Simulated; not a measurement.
# Rh4Mo2Si4C2, a composed functional: a self-consistent calculation at fixed positions

Program: an electronic-structure code (development build), plane waves with its own PAW datasets. The cell is a known structure type with other elements put in, at an estimated volume. It was generated, and needn't be a real material.

## Input

Lengths are in Å, energies in eV and positions fractional. Keys for the starting density, mixing and convergence are left out.

```yaml
crystal:
  lattice:
    - [6.38089443, 0.0, 0.0]
    - [0.0, 6.38089443, 0.0]
    - [0.0, 0.0, 3.8512055]
  atoms:
    - { symbol: Rh, position: [0.17653, 0.67653, 0.5] }
    - { symbol: Rh, position: [0.32347, 0.17653, 0.5] }
    - { symbol: Rh, position: [0.82347, 0.32347, 0.5] }
    - { symbol: Rh, position: [0.67653, 0.82347, 0.5] }
    - { symbol: Mo, position: [0.0, 0.0, 0.0] }
    - { symbol: Mo, position: [0.5, 0.5, 0.0] }
    - { symbol: Si, position: [0.62546, 0.12546, 0.0] }
    - { symbol: Si, position: [0.87454, 0.62546, 0.0] }
    - { symbol: Si, position: [0.37454, 0.87454, 0.0] }
    - { symbol: Si, position: [0.12546, 0.37454, 0.0] }
    - { symbol: C, position: [0.0, 0.0, 0.5] }
    - { symbol: C, position: [0.5, 0.5, 0.5] }
kpoints:
  mp_grid: { grid: [3, 3, 5], shift: [0.5, 0.5, 0.0] }
magnetization:
  spin_polarized: false
scf:
  occupations: { method: fermi_dirac }
  lower_state_search: "off"
hamiltonian:
  pseudopotentials: { kind: paw }
  xc: { exchange: { rpbe: 0.16, rpw86: 0.84 }, correlation: lda }
basis:
  ecutwfc: 420
```

## Result

- Free energy: -39195.7557 eV per cell, -3266.3130 eV per atom (its zero depends on the PAW datasets)
- Energy extrapolated to zero smearing: -39195.6318 eV per cell
- Valence electrons: 120
- k-points at the start of the run: 9
- Spin: not polarised

Electrons near each atom are the smooth valence density's integral over a sphere (radii in Å: Rh 1.40, Mo 1.40, Si 1.40, C 1.06). The spheres may overlap, only waves up to 11 Å⁻¹ are summed, and the values aren't ionic charges.

| Atom | Electrons |
|---|---|
| Rh 1 | 16.30 |
| Rh 2 | 16.30 |
| Rh 3 | 16.30 |
| Rh 4 | 16.30 |
| Mo 5 | 13.44 |
| Mo 6 | 13.44 |
| Si 7 | 3.74 |
| Si 8 | 3.74 |
| Si 9 | 3.74 |
| Si 10 | 3.74 |
| C 11 | 4.05 |
| C 12 | 4.05 |

Long-wave Fourier components of the smooth valence density, as its integral over the cell times exp(-iG·r), in electrons:

| h k l | d, Å | Re | Im |
|---|---|---|---|
| 1 1 0 | 4.512 | 12.0 | 0.00 |
| 1 -1 0 | 4.512 | 12.0 | 0.00 |
| 0 0 1 | 3.851 | -29.9 | 0.00 |
| 0 2 0 | 3.190 | -5.69 | 0.00 |
| 2 0 0 | 3.190 | -5.69 | 0.00 |
| 1 1 1 | 2.929 | 16.9 | 0.00 |
| 1 1 -1 | 2.929 | 16.9 | 0.00 |
| 1 -1 1 | 2.929 | 16.9 | 0.00 |
| 1 -1 -1 | 2.929 | 16.9 | 0.00 |
| 1 2 0 | 2.854 | -26.8 | 0.00 |
| 1 -2 0 | 2.854 | 26.8 | 0.00 |
| 2 1 0 | 2.854 | 26.8 | 0.00 |
| 2 -1 0 | 2.854 | -26.8 | 0.00 |
| 0 2 1 | 2.457 | 29.9 | 0.00 |

This state isn't known to be the ground state.
